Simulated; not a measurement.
# CdSnNa2S4, PBE: a self-consistent calculation at fixed positions

Program: an electronic-structure code (development build), plane waves with its own PAW datasets. The cell is strained, with displaced atoms. It was generated, and needn't be a real material.

## Input

Lengths are in Å, energies in eV and positions fractional. Keys for the starting density, mixing and convergence are left out.

```yaml
crystal:
  lattice:
    - [4.59894, 4.624238, 0.014706]
    - [4.573513, -4.599187, -0.04415]
    - [4.608075, -0.016666, -4.625508]
  atoms:
    - { symbol: Cd, position: [0.006451, 0.98155, 0.504914] }
    - { symbol: Sn, position: [0.25956, 0.754797, 0.978505] }
    - { symbol: Na, position: [0.773666, 0.181394, 0.030472] }
    - { symbol: Na, position: [0.552257, 0.493905, 0.47962] }
    - { symbol: S, position: [0.606718, 0.856374, 0.982706] }
    - { symbol: S, position: [0.148376, 0.366199, 0.037996] }
    - { symbol: S, position: [0.34111, 0.070101, 0.567055] }
    - { symbol: S, position: [0.908457, 0.655981, 0.440754] }
kpoints:
  mp_grid: { grid: [4, 4, 4], shift: [0.0, 0.5, 0.0] }
magnetization:
  spin_polarized: false
scf:
  occupations: { method: fermi_dirac }
  lower_state_search: "off"
hamiltonian:
  pseudopotentials: { kind: paw }
  xc: pbe
basis:
  ecutwfc: 420
```

## Result

- Free energy: -20865.2172 eV per cell, -2608.1522 eV per atom (its zero depends on the PAW datasets)
- Energy extrapolated to zero smearing: -20865.2172 eV per cell
- Valence electrons: 76
- k-points at the start of the run: 32
- Spin: not polarised

Electrons near each atom are the smooth valence density's integral over a sphere (radii in Å: Cd 1.40, Sn 1.40, Na 1.40, S 1.32). The spheres may overlap, only waves up to 11 Å⁻¹ are summed, and the values aren't ionic charges.

| Atom | Electrons |
|---|---|
| Cd 1 | 18.83 |
| Sn 2 | 12.58 |
| Na 3 | 8.26 |
| Na 4 | 8.43 |
| S 5 | 5.41 |
| S 6 | 5.41 |
| S 7 | 5.54 |
| S 8 | 5.39 |

Long-wave Fourier components of the smooth valence density, as the integral over the cell of the density times exp(-iG·r), in electrons:

| h k l | d, Å | Re | Im |
|---|---|---|---|
| 0 1 1 | 5.342 | -9.27 | 5.63 |
| 1 0 0 | 5.333 | 10.8 | -3.87 |
| 1 0 1 | 5.316 | -6.99 | -7.29 |
| 0 1 0 | 5.269 | 14.2 | 7.88 |
| 1 -1 0 | 4.611 | 6.67 | -0.84 |
| 0 0 1 | 4.610 | -5.61 | -0.85 |
| 1 1 1 | 4.586 | -5.50 | 2.07 |
| 1 -1 -1 | 3.281 | -34.6 | 21.1 |
| 1 1 2 | 3.264 | 25.2 | 0.97 |
| 2 0 1 | 3.261 | -35.3 | -3.50 |
| 0 2 1 | 3.243 | -35.9 | 2.71 |
| 1 -1 1 | 3.240 | -32.4 | 19.3 |
| 1 1 0 | 3.239 | 24.4 | -0.60 |
| 0 1 2 | 2.793 | 2.21 | -0.67 |

This state isn't known to be the ground state.
